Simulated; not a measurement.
# Ru2Li2S8Fe2, PBEsol +U: a self-consistent calculation at fixed positions

Program: an electronic-structure code (development build), plane waves with its own PAW datasets. The cell is a known structure type with other elements put in, at an estimated volume. It was generated, and needn't be a real material.

## Input

Lengths are in Å, energies in eV and positions fractional. Keys for the starting density, mixing and convergence are left out.

```yaml
crystal:
  lattice:
    - [0.0, 5.56646598, 0.0]
    - [5.56646598, 0.0, 0.0]
    - [5.56646598, 5.56646598, -8.64752223]
  atoms:
    - { symbol: Ru, position: [0.75, 0.25, 0.25] }
    - { symbol: Ru, position: [0.75, 0.25, 0.75] }
    - { symbol: Li, position: [0.5, 0.5, 0.0] }
    - { symbol: Li, position: [0.5, 0.5, 0.5] }
    - { symbol: S, position: [0.412, 0.9223, 0.3652] }
    - { symbol: S, position: [0.412, 0.9223, 0.8652] }
    - { symbol: S, position: [0.0777, 0.1424, 0.1348] }
    - { symbol: S, position: [0.0777, 0.1424, 0.6348] }
    - { symbol: S, position: [0.8576, 0.3473, 0.3652] }
    - { symbol: S, position: [0.8576, 0.3473, 0.8652] }
    - { symbol: S, position: [0.6527, 0.588, 0.1348] }
    - { symbol: S, position: [0.6527, 0.588, 0.6348] }
    - { symbol: Fe, position: [0.0, 0.0, 0.0] }
    - { symbol: Fe, position: [0.0, 0.0, 0.5] }
kpoints:
  mp_grid: { grid: [4, 4, 2], shift: [0.0, 0.0, 0.0] }
magnetization:
  spin_polarized: true
scf:
  occupations: { method: fermi_dirac, width: 0.1427 }
hamiltonian:
  pseudopotentials: { kind: paw }
  xc: pbesol
  hubbard:
    projectors: all-electron-ortho-atomic
    sites:
      - { species: Fe, l: d, u_eff: 3.24 }
      - { species: Ru, l: d, u_eff: 3.88 }
      - { species: S, l: p, u_eff: 0.0 }
    v: [{ species: [Fe, S], l: [d, p], v: 1.37, r_cut: 2.72 }]
basis:
  ecutwfc: 420
```

## Result

- Free energy: -28007.0054 eV per cell, -2000.5004 eV per atom (its zero depends on the PAW datasets)
- Energy extrapolated to zero smearing: -28006.8745 eV per cell
- Valence electrons: 118
- k-points at the start of the run: 10
- Spin: collinear
- Total spin moment of the cell: about 6.0 μB

Electrons near each atom are the smooth valence density's integral over a sphere (radii in Å: Ru 1.40, Li 1.40, S 1.32, Fe 1.40). The spheres may overlap, only waves up to 11 Å⁻¹ are summed, and the values aren't ionic charges. The spin moments are the program's own, from other spheres that don't overlap.

| Atom | Electrons | Spin moment, μB |
|---|---|---|
| Ru 1 | 16.83 | -0.20 |
| Ru 2 | 16.83 | -0.20 |
| Li 3 | 3.12 | 0.01 |
| Li 4 | 3.12 | 0.01 |
| S 5 | 5.81 | 0.01 |
| S 6 | 5.81 | 0.01 |
| S 7 | 5.81 | 0.01 |
| S 8 | 5.81 | 0.01 |
| S 9 | 5.81 | 0.01 |
| S 10 | 5.81 | 0.01 |
| S 11 | 5.81 | 0.01 |
| S 12 | 5.81 | 0.01 |
| Fe 13 | 15.71 | 2.91 |
| Fe 14 | 15.71 | 2.91 |

Long-wave Fourier components of the smooth valence density, as its integral over the cell times exp(-iG·r), in electrons:

| h k l | d, Å | Re | Im |
|---|---|---|---|
| 0 1 0 | 4.681 | 23.3 | -30.6 |
| 0 1 2 | 4.681 | 23.3 | 30.6 |
| 1 0 0 | 4.681 | 23.3 | 30.6 |
| 1 0 2 | 4.681 | 23.3 | -30.6 |
| 0 0 2 | 4.324 | 2.50 | 0.00 |
| 1 1 2 | 3.936 | 5.33 | 0.00 |
| 1 -1 0 | 3.936 | 5.33 | 0.00 |
| 1 1 0 | 2.911 | 44.9 | -18.9 |
| 1 1 4 | 2.911 | 44.9 | 18.9 |
| 1 -1 2 | 2.911 | 44.9 | -18.9 |
| 1 -1 -2 | 2.911 | 44.9 | 18.9 |
| 0 2 2 | 2.783 | 26.7 | 0.00 |
| 2 0 2 | 2.783 | 26.7 | 0.00 |
| 0 1 4 | 2.560 | 16.9 | -14.6 |

This state isn't known to be the ground state.
